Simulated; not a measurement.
# SnH3, r2SCAN: a self-consistent calculation at fixed positions

Program: an electronic-structure code (development build), plane waves with its own PAW datasets. The system is an isolated atom, molecule or cluster in a periodic box.

## Input

Lengths are in Å, energies in eV and positions fractional. Keys for the starting density, mixing and convergence are left out.

```yaml
crystal:
  lattice:
    - [11.628163, 0.0, 0.0]
    - [0.0, 10.752438, 0.0]
    - [0.0, 0.0, 11.771103]
  atoms:
    - { symbol: Sn, position: [0.461661786, 0.559157107, 0.474229169], spin: 1.0 }
    - { symbol: H, position: [0.416604187, 0.440842893, 0.395090258] }
    - { symbol: H, position: [0.392123668, 0.553807682, 0.604909742] }
    - { symbol: H, position: [0.607876332, 0.544942166, 0.502763452] }
kpoints:
  mp_grid: { grid: [1, 1, 1], shift: [0.0, 0.0, 0.0] }
magnetization:
  spin_polarized: true
scf:
  occupations: { method: gaussian, width: 0.0129 }
hamiltonian:
  pseudopotentials: { kind: paw }
  xc: r2scan
basis:
  ecutwfc: 500
```

## Result

- Free energy: -6084.0690 eV per cell, -1521.0173 eV per atom (its zero depends on the PAW datasets)
- Energy extrapolated to zero smearing: -6084.0690 eV per cell
- Valence electrons: 17
- k-points at the start of the run: 1
- Spin: collinear
- Total spin moment of the cell: about 1.0 μB

Electrons near each atom are the smooth valence density's integral over a sphere (radii in Å: Sn 1.40, H 0.66). The spheres may overlap, only waves up to 11 Å⁻¹ are summed, and the values aren't ionic charges. The spin moments are the program's own, from other spheres that don't overlap.

| Atom | Electrons | Spin moment, μB |
|---|---|---|
| Sn 1 | 12.43 | 0.02 |
| H 2 | 0.68 | 0.03 |
| H 3 | 0.64 | 0.03 |
| H 4 | 0.64 | 0.03 |

Long-wave Fourier components of the smooth valence density, as its integral over the cell times exp(-iG·r), in electrons:

| h k l | d, Å | Re | Im |
|---|---|---|---|
| 0 0 1 | 11.771 | -15.7 | -2.11 |
| 1 0 0 | 11.628 | -15.3 | -3.67 |
| 0 1 0 | 10.752 | -15.1 | 5.04 |
| 1 0 1 | 8.272 | 13.8 | 5.27 |
| 1 0 -1 | 8.272 | 14.6 | 1.22 |
| 0 1 1 | 7.939 | 14.3 | -2.93 |
| 0 1 -1 | 7.939 | 13.7 | -6.63 |
| 1 1 0 | 7.895 | 14.6 | -1.37 |
| 1 -1 0 | 7.895 | 12.7 | 7.85 |
| 1 1 1 | 6.556 | -13.6 | -0.20 |
| 1 1 -1 | 6.556 | -13.6 | 3.25 |
| 1 -1 1 | 6.556 | -11.1 | -9.10 |
| 1 -1 -1 | 6.556 | -12.5 | -5.42 |
| 0 0 2 | 5.886 | 12.5 | 3.71 |

This state isn't known to be the ground state.
